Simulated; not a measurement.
# N2Sm4S3, PBE: a self-consistent calculation at fixed positions

Program: an electronic-structure code (development build), plane waves with its own PAW datasets. The cell matches entry 1540305 of the Crystallography Open Database, at 1.007 times its volume per atom.

## Input

Lengths are in Å, energies in eV and positions fractional. Keys for the starting density, mixing and convergence are left out.

```yaml
crystal:
  lattice:
    - [0.0, 3.925124, 0.0]
    - [6.606061, -1.962562, 0.0]
    - [0.161458, 1.962562, -7.820908]
  atoms:
    - { symbol: "N", position: [0.2874, 0.9347, 0.3599] }
    - { symbol: "N", position: [0.7126, 0.0653, 0.6401] }
    - { symbol: Sm, position: [0.2943, 0.73032, 0.14172] }
    - { symbol: Sm, position: [0.7057, 0.26968, 0.85828] }
    - { symbol: S, position: [0.389, 0.5587, 0.7807] }
    - { symbol: S, position: [0.611, 0.4413, 0.2193] }
    - { symbol: S, position: [0.0, 0.0, 0.0] }
    - { symbol: Sm, position: [0.10692, 0.86064, 0.6468] }
    - { symbol: Sm, position: [0.89308, 0.13936, 0.3532] }
kpoints:
  mp_grid: { grid: [5, 3, 3], shift: [0.0, 0.5, 0.5] }
magnetization:
  spin_polarized: false
scf:
  occupations: { method: fermi_dirac }
  lower_state_search: "off"
hamiltonian:
  pseudopotentials: { kind: paw }
  xc: pbe
basis:
  ecutwfc: 420
```

## Result

- Free energy: -36450.8249 eV per cell, -4050.0917 eV per atom (its zero depends on the PAW datasets)
- Energy extrapolated to zero smearing: -36449.3265 eV per cell
- Valence electrons: 92
- k-points at the start of the run: 23
- Spin: not polarised

Electrons near each atom are the smooth valence density's integral over a sphere (radii in Å: N 1.02, Sm 1.40, S 1.32). The spheres may overlap, only waves up to 11 Å⁻¹ are summed, and the values aren't ionic charges.

| Atom | Electrons |
|---|---|
| N 1 | 4.83 |
| N 2 | 4.83 |
| Sm 3 | 13.77 |
| Sm 4 | 13.77 |
| S 5 | 5.35 |
| S 6 | 5.35 |
| S 7 | 5.41 |
| Sm 8 | 13.76 |
| Sm 9 | 13.76 |

Long-wave Fourier components of the smooth valence density, as its integral over the cell times exp(-iG·r), in electrons:

| h k l | d, Å | Re | Im |
|---|---|---|---|
| 0 0 1 | 7.821 | 2.02 | 0.00 |
| 0 1 0 | 6.605 | 18.4 | 0.00 |
| 0 1 1 | 5.098 | -10.5 | 0.00 |
| 0 1 -1 | 4.995 | -17.3 | 0.00 |
| 0 0 2 | 3.910 | -15.2 | 0.00 |
| 1 0 1 | 3.663 | -16.2 | 0.00 |
| 1 -1 0 | 3.663 | -16.2 | 0.00 |
| 1 0 0 | 3.653 | 6.49 | 0.00 |
| 1 -1 1 | 3.653 | 6.49 | 0.00 |
| 0 1 2 | 3.396 | 33.8 | 0.00 |
| 0 1 -2 | 3.335 | -24.2 | 0.00 |
| 0 2 0 | 3.302 | -8.69 | 0.00 |
| 0 2 1 | 3.065 | -18.0 | 0.00 |
| 1 0 2 | 3.060 | -14.8 | 0.00 |

This state isn't known to be the ground state.
